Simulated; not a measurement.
# V3As3, r2SCAN: a self-consistent calculation at fixed positions

Program: an electronic-structure code (development build), plane waves with its own PAW datasets. The cell is a slab in vacuum. It was generated, and needn't be a real material.

## Input

Lengths are in Å, energies in eV and positions fractional. Keys for the starting density, mixing and convergence are left out.

```yaml
crystal:
  lattice:
    - [3.610473, 0.0, 0.0]
    - [1.732111, 3.143336, 0.0]
    - [0.0, 0.0, 15.881044]
  atoms:
    - { symbol: V, position: [0.230162, 0.278001, 0.132428] }
    - { symbol: V, position: [0.515853, 0.485775, 0.343413] }
    - { symbol: V, position: [0.805523, 0.964203, 0.528633] }
    - { symbol: As, position: [0.546868, 0.566718, 0.05593] }
    - { symbol: As, position: [0.855675, 0.95185, 0.235761] }
    - { symbol: As, position: [0.175816, 0.279531, 0.418288] }
kpoints:
  mp_grid: { grid: [6, 6, 1], shift: [0.5, 0.0, 0.0] }
magnetization:
  spin_polarized: false
scf:
  occupations: { method: fermi_dirac }
  lower_state_search: "off"
hamiltonian:
  pseudopotentials: { kind: paw }
  xc: r2scan
basis:
  ecutwfc: 500
```

## Result

- Free energy: -23341.6598 eV per cell, -3890.2766 eV per atom (its zero depends on the PAW datasets)
- Energy extrapolated to zero smearing: -23341.5065 eV per cell
- Valence electrons: 84
- k-points at the start of the run: 18
- Spin: not polarised

Electrons near each atom are the smooth valence density's integral over a sphere (radii in Å: V 1.40, As 1.40). The spheres may overlap, only waves up to 11 Å⁻¹ are summed, and the values aren't ionic charges.

| Atom | Electrons |
|---|---|
| V 1 | 12.27 |
| V 2 | 12.47 |
| V 3 | 11.57 |
| As 4 | 14.23 |
| As 5 | 14.22 |
| As 6 | 14.60 |

Long-wave Fourier components of the smooth valence density, as its integral over the cell times exp(-iG·r), in electrons:

| h k l | d, Å | Re | Im |
|---|---|---|---|
| 0 0 1 | 15.881 | -8.67 | -44.7 |
| 0 0 2 | 7.941 | 9.67 | -4.62 |
| 0 0 3 | 5.294 | -4.86 | -14.9 |
| 0 0 4 | 3.970 | -1.65 | -8.72 |
| 0 0 5 | 3.176 | -0.45 | -2.76 |
| 1 0 0 | 3.162 | -3.55 | 2.15 |
| 0 1 0 | 3.143 | -3.41 | -10.4 |
| 1 0 1 | 3.101 | -12.4 | -0.74 |
| 1 0 -1 | 3.101 | -7.81 | -3.93 |
| 1 1 0 | 3.099 | 2.61 | 8.77 |
| 0 1 1 | 3.083 | -18.2 | 9.97 |
| 0 1 -1 | 3.083 | -2.87 | 2.08 |
| 1 1 1 | 3.042 | 9.48 | -12.7 |
| 1 1 -1 | 3.042 | 0.01 | -8.56 |

This state isn't known to be the ground state.
